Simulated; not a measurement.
# OsScBa2O6, PBE +U: a self-consistent calculation at fixed positions

Program: an electronic-structure code (development build), plane waves with its own PAW datasets. The cell is a known structure type with other elements put in, at an estimated volume. It was generated, and needn't be a real material.

## Input

Lengths are in Å, energies in eV and positions fractional. Keys for the starting density, mixing and convergence are left out.

```yaml
crystal:
  lattice:
    - [0.0, 4.04794872, 4.04794872]
    - [4.04794872, 0.0, 4.04794872]
    - [4.04794872, 4.04794872, 0.0]
  atoms:
    - { symbol: Os, position: [0.0, 0.0, 0.0], spin: 3.0 }
    - { symbol: Sc, position: [0.5, 0.5, 0.5] }
    - { symbol: Ba, position: [0.25, 0.25, 0.25] }
    - { symbol: Ba, position: [0.75, 0.75, 0.75] }
    - { symbol: O, position: [0.761861025, 0.238138975, 0.238138975] }
    - { symbol: O, position: [0.238138975, 0.761861025, 0.761861025] }
    - { symbol: O, position: [0.238138975, 0.761861025, 0.238138975] }
    - { symbol: O, position: [0.761861025, 0.238138975, 0.761861025] }
    - { symbol: O, position: [0.238138975, 0.238138975, 0.761861025] }
    - { symbol: O, position: [0.761861025, 0.761861025, 0.238138975] }
kpoints:
  mp_grid: { grid: [4, 4, 4], shift: [0.0, 0.0, 0.0] }
magnetization:
  spin_polarized: true
scf:
  occupations: { method: fermi_dirac }
hamiltonian:
  pseudopotentials: { kind: paw }
  xc: pbe
  hubbard:
    projectors: all-electron-ortho-atomic
    sites: [{ species: Os, l: d, u_eff: 3.54 }]
basis:
  ecutwfc: 420
```

## Result

- Free energy: -28830.7476 eV per cell, -2883.0748 eV per atom (its zero depends on the PAW datasets)
- Energy extrapolated to zero smearing: -28830.7450 eV per cell
- Valence electrons: 83
- k-points at the start of the run: 8
- Spin: collinear
- Total spin moment of the cell: about 3.0 μB

Electrons near each atom are the smooth valence density's integral over a sphere (radii in Å: Os 1.40, Sc 1.40, Ba 1.40, O 0.95). The spheres may overlap, only waves up to 11 Å⁻¹ are summed, and the values aren't ionic charges. The spin moments are the program's own, from other spheres that don't overlap.

| Atom | Electrons | Spin moment, μB |
|---|---|---|
| Os 1 | 15.81 | 1.29 |
| Sc 2 | 10.00 | 0.02 |
| Ba 3 | 7.43 | 0.01 |
| Ba 4 | 7.43 | 0.01 |
| O 5 | 5.76 | 0.11 |
| O 6 | 5.76 | 0.11 |
| O 7 | 5.76 | 0.11 |
| O 8 | 5.76 | 0.11 |
| O 9 | 5.76 | 0.11 |
| O 10 | 5.76 | 0.11 |

Eigenvalues of the Hubbard occupation matrices (spin up; spin down):

- Os 1 5d: 0.46 0.46 0.98 0.98 0.98; 0.35 0.35 0.35 0.42 0.42

Long-wave Fourier components of the smooth valence density, as its integral over the cell times exp(-iG·r), in electrons:

| h k l | d, Å | Re | Im |
|---|---|---|---|
| 0 0 1 | 4.674 | 6.21 | 0.00 |
| 0 1 0 | 4.674 | 6.21 | 0.00 |
| 1 0 0 | 4.674 | 6.21 | 0.00 |
| 1 1 1 | 4.674 | 6.21 | 0.00 |
| 0 1 1 | 4.048 | 18.8 | 0.00 |
| 1 0 1 | 4.048 | 18.8 | 0.00 |
| 1 1 0 | 4.048 | 18.8 | 0.00 |
| 0 1 -1 | 2.862 | 12.1 | 0.00 |
| 1 0 -1 | 2.862 | 12.1 | 0.00 |
| 1 1 2 | 2.862 | 12.1 | 0.00 |
| 1 2 1 | 2.862 | 12.1 | 0.00 |
| 1 -1 0 | 2.862 | 12.1 | 0.00 |
| 2 1 1 | 2.862 | 12.1 | 0.00 |
| 0 1 2 | 2.441 | 1.25 | 0.00 |

This state isn't known to be the ground state.
